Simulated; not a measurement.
# Er2Ir4, a composed functional: a self-consistent calculation at fixed positions

Program: an electronic-structure code (development build), plane waves with its own PAW datasets. The cell is a slab in vacuum. It was generated, and needn't be a real material.

## Input

Lengths are in Å, energies in eV and positions fractional. Keys for the starting density, mixing and convergence are left out.

```yaml
crystal:
  lattice:
    - [5.214279, 0.0, 0.0]
    - [2.58747, -4.568132, 0.0]
    - [0.0, 0.0, 15.073237]
  atoms:
    - { symbol: Er, position: [0.969201, 0.908795, 0.05447] }
    - { symbol: Er, position: [0.5814, 0.634801, 0.116344] }
    - { symbol: Ir, position: [0.104043, 0.563627, 0.228415] }
    - { symbol: Ir, position: [0.561277, 0.131685, 0.242724] }
    - { symbol: Ir, position: [0.263893, 0.273255, 0.087645] }
    - { symbol: Ir, position: [0.125066, 0.128765, 0.216603] }
kpoints:
  mp_grid: { grid: [4, 4, 1], shift: [0.5, 0.0, 0.0] }
magnetization:
  spin_polarized: false
scf:
  occupations: { method: fermi_dirac, width: 0.0138 }
  lower_state_search: standard
hamiltonian:
  pseudopotentials: { kind: paw }
  xc: { exchange: r2scan, correlation: pbe }
basis:
  ecutwfc: 500
```

## Result

- Free energy: -71969.3951 eV per cell, -11994.8992 eV per atom (its zero depends on the PAW datasets)
- Energy extrapolated to zero smearing: -71969.3756 eV per cell
- Valence electrons: 112
- k-points at the start of the run: 8
- Spin: not polarised

Electrons near each atom are the smooth valence density's integral over a sphere (radii in Å: Er 1.40, Ir 1.40). The spheres may overlap, only waves up to 11 Å⁻¹ are summed, and the values aren't ionic charges.

| Atom | Electrons |
|---|---|
| Er 1 | 20.01 |
| Er 2 | 20.03 |
| Ir 3 | 16.37 |
| Ir 4 | 16.15 |
| Ir 5 | 16.22 |
| Ir 6 | 16.57 |

Long-wave Fourier components of the smooth valence density, as its integral over the cell times exp(-iG·r), in electrons:

| h k l | d, Å | Re | Im |
|---|---|---|---|
| 0 0 1 | 15.073 | 56.9 | -79.7 |
| 0 0 2 | 7.537 | -19.7 | -58.7 |
| 0 0 3 | 5.024 | -18.1 | -7.14 |
| 0 1 0 | 4.568 | 7.04 | -4.55 |
| 1 0 0 | 4.537 | 8.25 | -13.7 |
| 1 1 0 | 4.520 | -8.11 | 8.58 |
| 0 1 1 | 4.372 | -4.25 | 3.90 |
| 0 1 -1 | 4.372 | 12.7 | 7.71 |
| 1 0 1 | 4.345 | -5.27 | -6.54 |
| 1 0 -1 | 4.345 | 18.4 | -2.35 |
| 1 1 1 | 4.330 | 7.31 | 11.7 |
| 1 1 -1 | 4.330 | -2.39 | -10.5 |
| 0 1 2 | 3.906 | 8.07 | 17.6 |
| 0 1 -2 | 3.906 | -0.47 | 12.8 |

This state isn't known to be the ground state.
